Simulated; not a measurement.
# PdMn3N, PBE with spin-orbit coupling: a self-consistent calculation at fixed positions

Program: an electronic-structure code (development build), plane waves with its own PAW datasets. The cell is strained, with displaced atoms. It was generated, and needn't be a real material.

## Input

Lengths are in Å, energies in eV and positions fractional. Keys for the starting density, mixing and convergence are left out.

```yaml
crystal:
  lattice:
    - [4.082115, -0.030031, 0.026025]
    - [-0.030031, 3.990178, 0.029447]
    - [0.026025, 0.029447, 4.034339]
  atoms:
    - { symbol: Pd, position: [0.978262, 0.975801, 0.022327] }
    - { symbol: Mn, position: [0.01706, 0.498263, 0.473906] }
    - { symbol: Mn, position: [0.53011, 0.978588, 0.455376] }
    - { symbol: Mn, position: [0.496787, 0.476809, 0.023839] }
    - { symbol: "N", position: [0.493517, 0.479668, 0.472667] }
kpoints:
  mp_grid: { grid: [5, 5, 5], shift: [0.0, 0.0, 0.0] }
magnetization:
  noncollinear: true
  spin_orbit: true
scf:
  occupations: { method: fermi_dirac }
hamiltonian:
  pseudopotentials: { kind: paw_fr }
  xc: pbe
basis:
  ecutwfc: 420
```

## Result

- Free energy: -19054.7678 eV per cell, -3810.9536 eV per atom (its zero depends on the PAW datasets)
- Energy extrapolated to zero smearing: -19054.6207 eV per cell
- Valence electrons: 68
- k-points at the start of the run: 63
- Spin: spinor wavefunctions, with every site's spin moment under 0.01 μB

Electrons near each atom are the smooth valence density's integral over a sphere (radii in Å: Pd 1.40, Mn 1.40, N 1.02). The spheres may overlap, only waves up to 11 Å⁻¹ are summed, and the values aren't ionic charges.

| Atom | Electrons |
|---|---|
| Pd 1 | 17.24 |
| Mn 2 | 14.62 |
| Mn 3 | 14.72 |
| Mn 4 | 14.83 |
| N 5 | 5.05 |

Long-wave Fourier components of the smooth valence density, as its integral over the cell times exp(-iG·r), in electrons:

| h k l | d, Å | Re | Im |
|---|---|---|---|
| 1 0 0 | 4.082 | -1.95 | 2.49 |
| 0 0 1 | 4.034 | -1.54 | -9.80 |
| 0 1 0 | 3.990 | -2.07 | 1.36 |
| 1 0 1 | 2.888 | 4.30 | 2.35 |
| 1 -1 0 | 2.875 | 4.79 | 2.72 |
| 0 1 1 | 2.858 | 4.81 | -1.17 |
| 1 0 -1 | 2.851 | 3.22 | -0.95 |
| 1 1 0 | 2.832 | 3.62 | 6.88 |
| 0 1 -1 | 2.816 | 4.13 | 0.02 |
| 1 -1 -1 | 2.343 | 30.5 | -5.29 |
| 1 -1 1 | 2.339 | 31.9 | -3.99 |
| 1 1 1 | 2.339 | 32.2 | 3.08 |
| 1 1 -1 | 2.297 | 29.8 | 1.37 |
| 2 0 0 | 2.041 | 31.6 | -1.92 |

A later search on this cell and these settings reached a state 404 meV per atom lower, so the state above isn't the ground state.
